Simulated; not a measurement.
# CoCa2N2, HSE06: a self-consistent calculation at fixed positions

Program: an electronic-structure code (development build), plane waves with its own PAW datasets. The cell is a known structure type with other elements put in, at an estimated volume. It was generated, and needn't be a real material.

## Input

Lengths are in Å, energies in eV and positions fractional. Keys for the starting density, mixing and convergence are left out.

```yaml
crystal:
  lattice:
    - [0.0, 3.48784908, 0.0]
    - [3.48784908, 0.0, 0.0]
    - [1.74392404, 1.74392404, -6.16021124]
  atoms:
    - { symbol: Co, position: [0.0, 0.0, 0.0], spin: 3.0 }
    - { symbol: Ca, position: [0.336, 0.336, 0.328], spin: 0.0 }
    - { symbol: Ca, position: [0.664, 0.664, 0.672], spin: 0.0 }
    - { symbol: "N", position: [0.1455, 0.1455, 0.709], spin: 0.0 }
    - { symbol: "N", position: [0.8545, 0.8545, 0.291], spin: 0.0 }
kpoints:
  mp_grid: { grid: [5, 5, 3], shift: [0, 0, 0] }
magnetization:
  spin_polarized: true
scf:
  occupations: { method: fermi_dirac, width: 0.0361 }
hamiltonian:
  pseudopotentials: { kind: paw }
  xc: hse06
basis:
  ecutwfc: 420
```

## Result

- Free energy: -9530.7507 eV per cell, -1906.1501 eV per atom (its zero depends on the PAW datasets)
- Energy extrapolated to zero smearing: -9530.7507 eV per cell
- Valence electrons: 47
- k-points at the start of the run: 24
- Spin: collinear
- Total spin moment of the cell: about 3.0 μB

Electrons near each atom are the smooth valence density's integral over a sphere (radii in Å: Co 1.39, Ca 1.40, N 1.02). The spheres may overlap, only waves up to 11 Å⁻¹ are summed, and the values aren't ionic charges. The spin moments are the program's own, from other spheres that don't overlap.

| Atom | Electrons | Spin moment, μB |
|---|---|---|
| Co 1 | 17.12 | 2.27 |
| Ca 2 | 8.68 | 0.01 |
| Ca 3 | 8.68 | 0.01 |
| N 4 | 4.94 | 0.19 |
| N 5 | 4.94 | 0.19 |

Long-wave Fourier components of the smooth valence density, as its integral over the cell times exp(-iG·r), in electrons:

| h k l | d, Å | Re | Im |
|---|---|---|---|
| 0 0 1 | 6.160 | 5.22 | 0.00 |
| 0 1 0 | 3.356 | 11.5 | 0.00 |
| 0 1 1 | 3.356 | 11.5 | 0.00 |
| 1 0 0 | 3.356 | 11.5 | 0.00 |
| 1 0 1 | 3.356 | 11.5 | 0.00 |
| 0 0 2 | 3.080 | -0.31 | 0.00 |
| 0 1 2 | 2.659 | 16.0 | 0.00 |
| 0 1 -1 | 2.659 | 16.0 | 0.00 |
| 1 0 2 | 2.659 | 16.0 | 0.00 |
| 1 0 -1 | 2.659 | 16.0 | 0.00 |
| 1 -1 0 | 2.466 | 26.2 | 0.00 |
| 1 1 1 | 2.466 | 26.2 | 0.00 |
| 1 1 2 | 2.290 | 5.09 | 0.00 |
| 1 -1 1 | 2.290 | 5.09 | 0.00 |

This state isn't known to be the ground state. A hybrid can settle in a wrong state on a partly filled d or f shell, so these values are doubtful.
